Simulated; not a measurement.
# Ag2K2F8, PBE: a self-consistent calculation at fixed positions

Program: an electronic-structure code (development build), plane waves with its own PAW datasets. The cell is disordered. It was generated, and needn't be a real material.

## Input

Lengths are in Å, energies in eV and positions fractional. Keys for the starting density, mixing and convergence are left out.

```yaml
crystal:
  lattice:
    - [7.118381, 0.289826, -0.412775]
    - [0.334622, 5.84808, 0.2138]
    - [-0.289982, -0.249979, 4.869914]
  atoms:
    - { symbol: Ag, position: [0.057261, 0.244297, 0.634931] }
    - { symbol: Ag, position: [0.834989, 0.633251, 0.311032] }
    - { symbol: K, position: [0.38247, 0.567842, 0.420974] }
    - { symbol: K, position: [0.497877, 0.056917, 0.959411] }
    - { symbol: F, position: [0.044068, 0.836147, 0.628972] }
    - { symbol: F, position: [0.57741, 0.521269, 0.953324] }
    - { symbol: F, position: [0.074767, 0.501787, 0.023773] }
    - { symbol: F, position: [0.719545, 0.684618, 0.7569] }
    - { symbol: F, position: [0.106521, 0.938819, 0.306706] }
    - { symbol: F, position: [0.216275, 0.707032, 0.895303] }
    - { symbol: F, position: [0.967579, 0.259175, 0.143605] }
    - { symbol: F, position: [0.89381, 0.975723, 0.063379] }
kpoints:
  mp_grid: { grid: [3, 3, 4], shift: [0.5, 0.5, 0.5] }
magnetization:
  spin_polarized: false
scf:
  occupations: { method: fermi_dirac }
  lower_state_search: "off"
hamiltonian:
  pseudopotentials: { kind: paw }
  xc: pbe
basis:
  ecutwfc: 420
```

## Result

- Free energy: -24708.9112 eV per cell, -2059.0759 eV per atom (its zero depends on the PAW datasets)
- Energy extrapolated to zero smearing: -24708.7614 eV per cell
- Valence electrons: 112
- k-points at the start of the run: 18
- Spin: not polarised

Electrons near each atom are the smooth valence density's integral over a sphere (radii in Å: Ag 1.40, K 1.40, F 0.96). The spheres may overlap, only waves up to 11 Å⁻¹ are summed, and the values aren't ionic charges.

| Atom | Electrons |
|---|---|
| Ag 1 | 17.77 |
| Ag 2 | 17.78 |
| K 3 | 7.83 |
| K 4 | 7.80 |
| F 5 | 6.54 |
| F 6 | 6.61 |
| F 7 | 6.55 |
| F 8 | 6.57 |
| F 9 | 6.58 |
| F 10 | 6.55 |
| F 11 | 6.55 |
| F 12 | 6.55 |

Long-wave Fourier components of the smooth valence density, as its integral over the cell times exp(-iG·r), in electrons:

| h k l | d, Å | Re | Im |
|---|---|---|---|
| 1 0 0 | 7.054 | 35.5 | 3.28 |
| 0 1 0 | 5.835 | -12.5 | 12.3 |
| 0 0 1 | 4.850 | 5.29 | -1.87 |
| 1 1 0 | 4.719 | -4.29 | -14.4 |
| 1 -1 0 | 4.302 | 15.9 | 0.43 |
| 1 0 -1 | 4.236 | -21.4 | 10.3 |
| 1 0 1 | 3.793 | -0.46 | -1.01 |
| 0 1 -1 | 3.742 | -5.49 | -4.40 |
| 0 1 1 | 3.717 | 8.95 | 3.89 |
| 1 1 -1 | 3.534 | -2.56 | 8.38 |
| 2 0 0 | 3.527 | 18.7 | -6.01 |
| 1 -1 -1 | 3.331 | -2.56 | 2.43 |
| 1 1 1 | 3.248 | 4.25 | 10.8 |
| 2 1 0 | 3.152 | 1.78 | -29.2 |

This state isn't known to be the ground state.
